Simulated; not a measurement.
# Ca2Al2F8O4, a composed functional: a self-consistent calculation at fixed positions

Program: an electronic-structure code (development build), plane waves with its own PAW datasets. The cell is strained, with displaced atoms. It was generated, and needn't be a real material.

## Input

Lengths are in Å, energies in eV and positions fractional. Keys for the starting density, mixing and convergence are left out.

```yaml
crystal:
  lattice:
    - [4.912162, -0.008523, 0.062477]
    - [-2.334837, 6.303897, -0.097564]
    - [-0.499588, -1.694706, 6.640491]
  atoms:
    - { symbol: Ca, position: [0.352126, 0.385364, 0.20213] }
    - { symbol: Ca, position: [0.616958, 0.608661, 0.736936] }
    - { symbol: Al, position: [0.005423, 0.817197, 0.32307] }
    - { symbol: Al, position: [0.002, 0.161231, 0.645292] }
    - { symbol: F, position: [0.237258, 0.698724, 0.306726] }
    - { symbol: F, position: [0.791665, 0.314557, 0.683041] }
    - { symbol: F, position: [0.180794, 0.026222, 0.204342] }
    - { symbol: F, position: [0.805949, 0.9756, 0.788168] }
    - { symbol: F, position: [0.749024, 0.671614, 0.105799] }
    - { symbol: F, position: [0.260209, 0.304036, 0.908428] }
    - { symbol: F, position: [0.261618, 0.375668, 0.524755] }
    - { symbol: F, position: [0.77379, 0.655308, 0.493137] }
    - { symbol: O, position: [0.817359, 0.238544, 0.129421] }
    - { symbol: O, position: [0.189488, 0.753909, 0.845742] }
    - { symbol: O, position: [0.202368, 0.988144, 0.589794] }
    - { symbol: O, position: [0.779138, 0.008078, 0.411874] }
kpoints:
  mp_grid: { grid: [4, 3, 3], shift: [0.5, 0.0, 0.0] }
magnetization:
  spin_polarized: false
scf:
  occupations: { method: fermi_dirac, width: 0.027 }
  lower_state_search: "off"
hamiltonian:
  pseudopotentials: { kind: paw }
  xc: { exchange: rpw86, correlation: pbe }
basis:
  ecutwfc: 420
```

## Result

- Free energy: -13585.2039 eV per cell, -849.0752 eV per atom (its zero depends on the PAW datasets)
- Energy extrapolated to zero smearing: -13585.1728 eV per cell
- Valence electrons: 106
- k-points at the start of the run: 18
- Spin: not polarised

Electrons near each atom are the smooth valence density's integral over a sphere (radii in Å: Ca 1.40, Al 1.40, F 0.96, O 0.95). The spheres may overlap, only waves up to 11 Å⁻¹ are summed, and the values aren't ionic charges.

| Atom | Electrons |
|---|---|
| Ca 1 | 8.73 |
| Ca 2 | 8.83 |
| Al 3 | 5.18 |
| Al 4 | 4.90 |
| F 5 | 6.82 |
| F 6 | 6.76 |
| F 7 | 6.71 |
| F 8 | 6.69 |
| F 9 | 6.77 |
| F 10 | 6.76 |
| F 11 | 6.77 |
| F 12 | 6.80 |
| O 13 | 5.14 |
| O 14 | 5.13 |
| O 15 | 5.50 |
| O 16 | 5.47 |

Long-wave Fourier components of the smooth valence density, as its integral over the cell times exp(-iG·r), in electrons:

| h k l | d, Å | Re | Im |
|---|---|---|---|
| 0 0 1 | 6.628 | -6.78 | 0.93 |
| 0 1 0 | 6.088 | -4.52 | 0.56 |
| 0 1 -1 | 5.200 | -2.63 | -3.11 |
| 1 0 0 | 4.552 | 6.25 | -0.99 |
| 1 -1 0 | 4.546 | 23.5 | 1.09 |
| 1 0 -1 | 4.045 | 9.54 | -1.79 |
| 0 1 1 | 3.999 | -0.17 | -4.10 |
| 1 -1 1 | 3.826 | -2.04 | -0.10 |
| 1 -1 -1 | 3.676 | 2.67 | -0.39 |
| 1 0 1 | 3.515 | -12.4 | -2.84 |
| 0 0 2 | 3.314 | -12.5 | -7.54 |
| 0 1 -2 | 3.288 | 7.77 | -7.65 |
| 1 1 0 | 3.130 | 5.16 | 0.46 |
| 1 1 -1 | 3.128 | -5.44 | -0.51 |

This state isn't known to be the ground state.
